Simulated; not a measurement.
# Sn4Nb4Rh4, PBE: a self-consistent calculation at fixed positions

Program: an electronic-structure code (development build), plane waves with its own PAW datasets. The cell is disordered. It was generated, and needn't be a real material.

## Input

Lengths are in Å, energies in eV and positions fractional. Keys for the starting density, mixing and convergence are left out.

```yaml
crystal:
  lattice:
    - [5.907311, 1.071424, -0.692416]
    - [-0.267955, 6.39345, -0.781444]
    - [0.742325, -0.497312, 6.555618]
  atoms:
    - { symbol: Sn, position: [0.025275, 0.880729, 0.200022] }
    - { symbol: Sn, position: [0.45538, 0.893919, 0.286324] }
    - { symbol: Sn, position: [0.634644, 0.37472, 0.068678] }
    - { symbol: Sn, position: [0.34678, 0.204955, 0.616479] }
    - { symbol: Nb, position: [0.24967, 0.146407, 0.014022] }
    - { symbol: Nb, position: [0.766395, 0.957149, 0.855496] }
    - { symbol: Nb, position: [0.584593, 0.554141, 0.71667] }
    - { symbol: Nb, position: [0.280685, 0.499489, 0.352502] }
    - { symbol: Rh, position: [0.811751, 0.629489, 0.377502] }
    - { symbol: Rh, position: [0.164019, 0.549484, 0.894314] }
    - { symbol: Rh, position: [0.72156, 0.195029, 0.399965] }
    - { symbol: Rh, position: [0.190256, 0.850728, 0.662371] }
kpoints:
  mp_grid: { grid: [3, 3, 3], shift: [0.0, 0.5, 0.0] }
magnetization:
  spin_polarized: false
scf:
  occupations: { method: fermi_dirac }
  lower_state_search: "off"
hamiltonian:
  pseudopotentials: { kind: paw }
  xc: pbe
basis:
  ecutwfc: 420
```

## Result

- Free energy: -67913.4476 eV per cell, -5659.4540 eV per atom (its zero depends on the PAW datasets)
- Energy extrapolated to zero smearing: -67913.2416 eV per cell
- Valence electrons: 176
- k-points at the start of the run: 14
- Spin: not polarised

Electrons near each atom are the smooth valence density's integral over a sphere (radii in Å: Sn 1.40, Nb 1.40, Rh 1.40). The spheres may overlap, only waves up to 11 Å⁻¹ are summed, and the values aren't ionic charges.

| Atom | Electrons |
|---|---|
| Sn 1 | 12.55 |
| Sn 2 | 12.49 |
| Sn 3 | 12.50 |
| Sn 4 | 12.57 |
| Nb 5 | 11.29 |
| Nb 6 | 11.10 |
| Nb 7 | 11.20 |
| Nb 8 | 11.29 |
| Rh 9 | 16.20 |
| Rh 10 | 16.15 |
| Rh 11 | 16.23 |
| Rh 12 | 16.22 |

Long-wave Fourier components of the smooth valence density, as the integral over the cell of the density times exp(-iG·r), in electrons:

| h k l | d, Å | Re | Im |
|---|---|---|---|
| 0 0 1 | 6.483 | -7.39 | -7.84 |
| 0 1 0 | 6.247 | -1.74 | 6.94 |
| 1 0 0 | 5.975 | -8.38 | -9.39 |
| 0 1 -1 | 5.026 | 0.52 | -2.27 |
| 1 1 0 | 4.680 | 11.4 | 17.8 |
| 1 0 1 | 4.422 | 27.4 | -8.18 |
| 1 0 -1 | 4.366 | -11.0 | -7.37 |
| 0 1 1 | 4.108 | -2.72 | -6.16 |
| 1 1 -1 | 4.072 | 3.94 | 5.12 |
| 1 -1 0 | 4.029 | -1.09 | -24.3 |
| 1 -1 1 | 3.654 | 2.80 | 15.1 |
| 1 1 1 | 3.567 | -2.30 | 7.89 |
| 0 0 2 | 3.241 | -9.98 | 16.5 |
| 1 -1 -1 | 3.229 | 9.75 | -0.11 |

This state isn't known to be the ground state.
